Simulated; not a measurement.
# AlH3, r2SCAN: a self-consistent calculation at fixed positions

Program: an electronic-structure code (development build), plane waves with its own PAW datasets. The system is an isolated atom, molecule or cluster in a periodic box.

## Input

Lengths are in Å, energies in eV and positions fractional. Keys for the starting density, mixing and convergence are left out.

```yaml
crystal:
  lattice:
    - [12.746362, 0.0, 0.0]
    - [0.0, 11.081433, 0.0]
    - [0.0, 0.0, 12.960117]
  atoms:
    - { symbol: Al, position: [0.477519678, 0.505804234, 0.509205864] }
    - { symbol: H, position: [0.596291062, 0.46436417, 0.529273416] }
    - { symbol: H, position: [0.403708938, 0.53563583, 0.602949545] }
    - { symbol: H, position: [0.436023783, 0.515552465, 0.397050455] }
kpoints:
  mp_grid: { grid: [1, 1, 1], shift: [0.0, 0.0, 0.0] }
magnetization:
  spin_polarized: false
scf:
  occupations: { method: fermi_dirac }
  lower_state_search: "off"
hamiltonian:
  pseudopotentials: { kind: paw }
  xc: r2scan
basis:
  ecutwfc: 500
```

## Result

- Free energy: -586.8088 eV per cell, -146.7022 eV per atom (its zero depends on the PAW datasets)
- Energy extrapolated to zero smearing: -586.8088 eV per cell
- Valence electrons: 6
- k-points at the start of the run: 1
- Spin: not polarised

Electrons near each atom are the smooth valence density's integral over a sphere (radii in Å: Al 1.40, H 0.66). The spheres may overlap, only waves up to 11 Å⁻¹ are summed, and the values aren't ionic charges.

| Atom | Electrons |
|---|---|
| Al 1 | 2.31 |
| H 2 | 0.68 |
| H 3 | 0.70 |
| H 4 | 0.71 |

Long-wave Fourier components of the smooth valence density, as its integral over the cell times exp(-iG·r), in electrons:

| h k l | d, Å | Re | Im |
|---|---|---|---|
| 0 0 1 | 12.960 | -5.20 | 0.34 |
| 1 0 0 | 12.746 | -5.16 | -0.76 |
| 0 1 0 | 11.081 | -5.60 | 0.19 |
| 1 0 1 | 9.088 | 4.49 | 0.29 |
| 1 0 -1 | 9.088 | 4.46 | 0.73 |
| 0 1 1 | 8.422 | 4.81 | -0.42 |
| 0 1 -1 | 8.422 | 4.90 | 0.19 |
| 1 1 0 | 8.363 | 5.20 | 0.55 |
| 1 -1 0 | 8.363 | 4.44 | 0.88 |
| 1 1 1 | 7.027 | -4.49 | -0.10 |
| 1 1 -1 | 7.027 | -4.53 | -0.66 |
| 1 -1 1 | 7.027 | -3.89 | -0.48 |
| 1 -1 -1 | 7.027 | -3.81 | -0.69 |
| 0 0 2 | 6.480 | 3.24 | -0.58 |

This state isn't known to be the ground state.
